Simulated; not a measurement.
# Cl8As4, r2SCAN: a self-consistent calculation at fixed positions

Program: an electronic-structure code (development build), plane waves with its own PAW datasets. The cell is a known structure type with other elements put in, at an estimated volume. It was generated, and needn't be a real material.

## Input

Lengths are in Å, energies in eV and positions fractional. Keys for the starting density, mixing and convergence are left out.

```yaml
crystal:
  lattice:
    - [8.720834, 0.0, 0.0]
    - [0.0, 7.320118, 0.0]
    - [0.0, 0.0, 4.362837]
  atoms:
    - { symbol: Cl, position: [0.832, 0.0245, 0.25] }
    - { symbol: Cl, position: [0.168, 0.9755, 0.75] }
    - { symbol: Cl, position: [0.332, 0.4755, 0.75] }
    - { symbol: Cl, position: [0.668, 0.5245, 0.25] }
    - { symbol: Cl, position: [0.4288, 0.1439, 0.25] }
    - { symbol: Cl, position: [0.5712, 0.8561, 0.75] }
    - { symbol: Cl, position: [0.9288, 0.3561, 0.75] }
    - { symbol: Cl, position: [0.0712, 0.6439, 0.25] }
    - { symbol: As, position: [0.11607, 0.24978, 0.25] }
    - { symbol: As, position: [0.88393, 0.75022, 0.75] }
    - { symbol: As, position: [0.61607, 0.25022, 0.75] }
    - { symbol: As, position: [0.38393, 0.74978, 0.25] }
kpoints:
  mp_grid: { grid: [2, 3, 4], shift: [0.0, 0.5, 0.5] }
magnetization:
  spin_polarized: false
scf:
  occupations: { method: fermi_dirac }
  lower_state_search: "off"
hamiltonian:
  pseudopotentials: { kind: paw }
  xc: r2scan
basis:
  ecutwfc: 500
```

## Result

- Free energy: -28125.4465 eV per cell, -2343.7872 eV per atom (its zero depends on the PAW datasets)
- Energy extrapolated to zero smearing: -28125.2757 eV per cell
- Valence electrons: 116
- k-points at the start of the run: 8
- Spin: not polarised

Electrons near each atom are the smooth valence density's integral over a sphere (radii in Å: Cl 1.28, As 1.40). The spheres may overlap, only waves up to 11 Å⁻¹ are summed, and the values aren't ionic charges.

| Atom | Electrons |
|---|---|
| Cl 1 | 6.08 |
| Cl 2 | 6.08 |
| Cl 3 | 6.08 |
| Cl 4 | 6.08 |
| Cl 5 | 6.10 |
| Cl 6 | 6.10 |
| Cl 7 | 6.10 |
| Cl 8 | 6.10 |
| As 9 | 13.28 |
| As 10 | 13.28 |
| As 11 | 13.28 |
| As 12 | 13.28 |

Long-wave Fourier components of the smooth valence density, as its integral over the cell times exp(-iG·r), in electrons:

| h k l | d, Å | Re | Im |
|---|---|---|---|
| 1 1 0 | 5.607 | -1.44 | 0.00 |
| 1 -1 0 | 5.607 | -1.44 | 0.00 |
| 2 0 0 | 4.360 | 7.48 | 0.00 |
| 1 0 1 | 3.902 | -21.9 | 0.00 |
| 1 0 -1 | 3.902 | 21.9 | 0.00 |
| 2 1 0 | 3.746 | -30.9 | 0.00 |
| 2 -1 0 | 3.746 | 30.9 | 0.00 |
| 0 2 0 | 3.660 | -31.2 | 0.00 |
| 1 1 1 | 3.443 | -21.4 | 0.00 |
| 1 1 -1 | 3.443 | 21.4 | 0.00 |
| 1 -1 1 | 3.443 | 21.4 | 0.00 |
| 1 -1 -1 | 3.443 | -21.4 | 0.00 |
| 1 2 0 | 3.375 | -2.50 | 0.00 |
| 1 -2 0 | 3.375 | 2.50 | 0.00 |

This state isn't known to be the ground state.
